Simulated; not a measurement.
# CoSmO3BPrPd3, r2SCAN: a self-consistent calculation at fixed positions

Program: an electronic-structure code (development build), plane waves with its own PAW datasets. The cell is a stack of two films. It was generated, and needn't be a real material.

## Input

Lengths are in Å, energies in eV and positions fractional. Keys for the starting density, mixing and convergence are left out.

```yaml
crystal:
  lattice:
    - [3.79229, 0.034385, -0.075493]
    - [0.034385, 4.086112, 0.059605]
    - [-0.163968, 0.129461, 8.459459]
  atoms:
    - { symbol: Co, position: [0.345051, 0.427918, 0.100332] }
    - { symbol: Sm, position: [0.809198, 0.929284, 0.281936] }
    - { symbol: O, position: [0.317397, 0.441434, 0.281096] }
    - { symbol: O, position: [0.83702, 0.429734, 0.122651] }
    - { symbol: O, position: [0.346033, 0.949656, 0.096323] }
    - { symbol: B, position: [0.601258, 0.125919, 0.863883] }
    - { symbol: Pr, position: [0.130014, 0.63356, 0.594721] }
    - { symbol: Pd, position: [0.595653, 0.660716, 0.867737] }
    - { symbol: Pd, position: [0.637718, 0.132765, 0.587176] }
    - { symbol: Pd, position: [0.14681, 0.15977, 0.877287] }
kpoints:
  mp_grid: { grid: [5, 5, 2], shift: [0.5, 0.0, 0.0] }
magnetization:
  spin_polarized: false
scf:
  occupations: { method: fermi_dirac, width: 0.0669 }
  lower_state_search: standard
hamiltonian:
  pseudopotentials: { kind: paw }
  xc: r2scan
basis:
  ecutwfc: 500
```

## Result

- Free energy: -43149.4411 eV per cell, -4314.9441 eV per atom (its zero depends on the PAW datasets)
- Energy extrapolated to zero smearing: -43149.3030 eV per cell
- Valence electrons: 121
- k-points at the start of the run: 26
- Spin: not polarised

Electrons near each atom are the smooth valence density's integral over a sphere (radii in Å: Co 1.39, Sm 1.40, O 0.95, B 1.15, Pr 1.40, Pd 1.40). The spheres may overlap, only waves up to 11 Å⁻¹ are summed, and the values aren't ionic charges.

| Atom | Electrons |
|---|---|
| Co 1 | 18.88 |
| Sm 2 | 13.75 |
| O 3 | 5.88 |
| O 4 | 5.74 |
| O 5 | 5.73 |
| B 6 | 3.82 |
| Pr 7 | 10.62 |
| Pd 8 | 17.82 |
| Pd 9 | 17.58 |
| Pd 10 | 18.11 |

Long-wave Fourier components of the smooth valence density, as its integral over the cell times exp(-iG·r), in electrons:

| h k l | d, Å | Re | Im |
|---|---|---|---|
| 0 0 1 | 8.452 | 19.4 | 4.79 |
| 0 0 2 | 4.226 | -0.55 | -7.14 |
| 0 1 0 | 4.084 | -1.75 | -9.79 |
| 1 0 0 | 3.790 | -14.5 | -3.09 |
| 0 1 1 | 3.722 | -11.9 | 2.98 |
| 0 1 -1 | 3.634 | -13.8 | -8.54 |
| 1 0 -1 | 3.510 | -3.50 | -13.9 |
| 1 0 1 | 3.408 | -8.36 | -18.8 |
| 0 1 2 | 2.982 | -12.0 | 3.01 |
| 0 1 -2 | 2.893 | 7.03 | -15.9 |
| 1 0 -2 | 2.879 | -0.13 | -12.8 |
| 0 0 3 | 2.817 | -16.4 | 22.9 |
| 1 1 0 | 2.804 | -2.95 | 11.8 |
| 1 0 2 | 2.767 | -9.26 | 0.88 |

This state isn't known to be the ground state.
